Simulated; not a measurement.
# NaO3Fe2, HSE06: a self-consistent calculation at fixed positions

Program: an electronic-structure code (development build), plane waves with its own PAW datasets. The cell is strained, with displaced atoms. It was generated, and needn't be a real material.

## Input

Lengths are in Å, energies in eV and positions fractional. Keys for the starting density, mixing and convergence are left out.

```yaml
crystal:
  lattice:
    - [3.09909, -0.080569, 0.037879]
    - [-1.61932, 2.668903, -0.00838]
    - [0.096693, 0.031125, 7.476783]
  atoms:
    - { symbol: Na, position: [0.992847, 0.991982, 0.503124], spin: 0.0 }
    - { symbol: O, position: [0.327912, 0.655979, 0.66422], spin: 0.0 }
    - { symbol: O, position: [0.68282, 0.341943, 0.334314], spin: 0.0 }
    - { symbol: O, position: [0.054014, 0.037673, 0.992733], spin: 0.0 }
    - { symbol: Fe, position: [0.296676, 0.651034, 0.171982], spin: 4.0 }
    - { symbol: Fe, position: [0.672291, 0.328629, 0.831741], spin: 4.0 }
kpoints:
  mp_grid: { grid: [4, 4, 1], shift: [0, 0, 0] }
magnetization:
  spin_polarized: true
scf:
  occupations: { method: fermi_dirac }
hamiltonian:
  pseudopotentials: { kind: paw }
  xc: hse06
basis:
  ecutwfc: 420
```

## Result

The hybrid ran on the mesh above. Its free energy and density were then corrected to a 7×7×3 mesh, by adding the change that a PBE run showed between the two meshes.

- Free energy: -12147.0824 eV per cell, -2024.5137 eV per atom (its zero depends on the PAW datasets)
- Valence electrons: 59
- k-points at the start of the run: 10
- Spin: collinear
- Total spin moment of the cell: about 9.0 μB

Electrons near each atom are the smooth valence density's integral over a sphere (radii in Å: Na 1.40, O 0.95, Fe 1.40). The spheres may overlap, only waves up to 11 Å⁻¹ are summed, and the values aren't ionic charges. The spin moments are the program's own, from other spheres that don't overlap.

| Atom | Electrons | Spin moment, μB |
|---|---|---|
| Na 1 | 9.06 | 0.00 |
| O 2 | 5.69 | 0.35 |
| O 3 | 5.71 | 0.31 |
| O 4 | 5.75 | 0.29 |
| Fe 5 | 15.32 | 3.66 |
| Fe 6 | 15.34 | 3.79 |

Long-wave Fourier components of the smooth valence density, as its integral over the cell times exp(-iG·r), in electrons:

| h k l | d, Å | Re | Im |
|---|---|---|---|
| 0 0 1 | 7.475 | 5.63 | 0.21 |
| 0 0 2 | 3.737 | -6.00 | 0.40 |
| 1 -1 0 | 2.730 | -6.07 | -0.70 |
| 0 1 0 | 2.626 | -5.22 | -1.37 |
| 1 0 0 | 2.607 | -1.28 | -1.71 |
| 1 -1 1 | 2.579 | 2.64 | 0.28 |
| 1 -1 -1 | 2.550 | -14.5 | -1.98 |
| 0 0 3 | 2.492 | -14.4 | 1.71 |
| 0 1 1 | 2.485 | 3.97 | -0.43 |
| 1 0 1 | 2.482 | -14.3 | -3.23 |
| 0 1 -1 | 2.470 | -14.5 | -3.02 |
| 1 0 -1 | 2.442 | 5.56 | -0.32 |
| 1 -1 2 | 2.223 | 34.5 | -0.32 |
| 1 -1 -2 | 2.186 | -1.21 | -0.78 |

This state isn't known to be the ground state. A hybrid can settle in a wrong state on a partly filled d or f shell, so these values are doubtful.
